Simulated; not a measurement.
# Pb2O6Rb4, r2SCAN: a self-consistent calculation at fixed positions

Program: an electronic-structure code (development build), plane waves with its own PAW datasets. The cell is strained, with displaced atoms. It was generated, and needn't be a real material.

## Input

Lengths are in Å, energies in eV and positions fractional. Keys for the starting density, mixing and convergence are left out.

```yaml
crystal:
  lattice:
    - [5.050158, 3.838837, -0.071928]
    - [5.13176, -3.956851, -0.00186]
    - [0.040925, 0.056202, -5.982285]
  atoms:
    - { symbol: Pb, position: [0.096109, 0.916285, 0.748631] }
    - { symbol: Pb, position: [0.910422, 0.094816, 0.237188] }
    - { symbol: O, position: [0.143632, 0.112733, 0.001444] }
    - { symbol: O, position: [0.867986, 0.902059, 0.50167] }
    - { symbol: O, position: [0.881492, 0.88085, 0.985845] }
    - { symbol: O, position: [0.133975, 0.112778, 0.489824] }
    - { symbol: O, position: [0.382891, 0.602811, 0.810519] }
    - { symbol: O, position: [0.592253, 0.403731, 0.315291] }
    - { symbol: Rb, position: [0.472225, 0.196306, 0.765571] }
    - { symbol: Rb, position: [0.52781, 0.799007, 0.247885] }
    - { symbol: Rb, position: [0.803782, 0.520744, 0.74704] }
    - { symbol: Rb, position: [0.198456, 0.458732, 0.244834] }
kpoints:
  mp_grid: { grid: [3, 3, 3], shift: [0.5, 0.0, 0.0] }
magnetization:
  spin_polarized: false
scf:
  occupations: { method: fermi_dirac }
  lower_state_search: "off"
hamiltonian:
  pseudopotentials: { kind: paw }
  xc: r2scan
basis:
  ecutwfc: 500
```

## Result

- Free energy: -40362.4820 eV per cell, -3363.5402 eV per atom (its zero depends on the PAW datasets)
- Energy extrapolated to zero smearing: -40362.4802 eV per cell
- Valence electrons: 100
- k-points at the start of the run: 14
- Spin: not polarised

Electrons near each atom are the smooth valence density's integral over a sphere (radii in Å: Pb 1.40, O 0.95, Rb 1.40). The spheres may overlap, only waves up to 11 Å⁻¹ are summed, and the values aren't ionic charges.

| Atom | Electrons |
|---|---|
| Pb 1 | 12.41 |
| Pb 2 | 12.31 |
| O 3 | 5.75 |
| O 4 | 5.70 |
| O 5 | 5.74 |
| O 6 | 5.71 |
| O 7 | 5.50 |
| O 8 | 5.48 |
| Rb 9 | 7.52 |
| Rb 10 | 7.51 |
| Rb 11 | 7.49 |
| Rb 12 | 7.52 |

Long-wave Fourier components of the smooth valence density, as its integral over the cell times exp(-iG·r), in electrons:

| h k l | d, Å | Re | Im |
|---|---|---|---|
| 0 1 0 | 6.255 | 18.3 | -1.58 |
| 1 0 0 | 6.122 | 16.0 | -1.83 |
| 0 0 1 | 5.981 | 1.49 | 0.21 |
| 1 1 0 | 5.090 | 20.8 | -1.02 |
| 0 1 -1 | 4.336 | 8.47 | 1.48 |
| 1 0 1 | 4.329 | 7.54 | -2.62 |
| 0 1 1 | 4.310 | -7.66 | 2.61 |
| 1 0 -1 | 4.229 | -6.81 | -3.51 |
| 1 1 1 | 3.904 | -1.38 | 1.27 |
| 1 -1 0 | 3.897 | 28.1 | -0.04 |
| 1 1 -1 | 3.849 | 0.58 | 0.22 |
| 1 -1 1 | 3.293 | 24.2 | 1.55 |
| 1 -1 -1 | 3.237 | -24.1 | 4.00 |
| 1 2 0 | 3.137 | 5.84 | 0.16 |

This state isn't known to be the ground state.
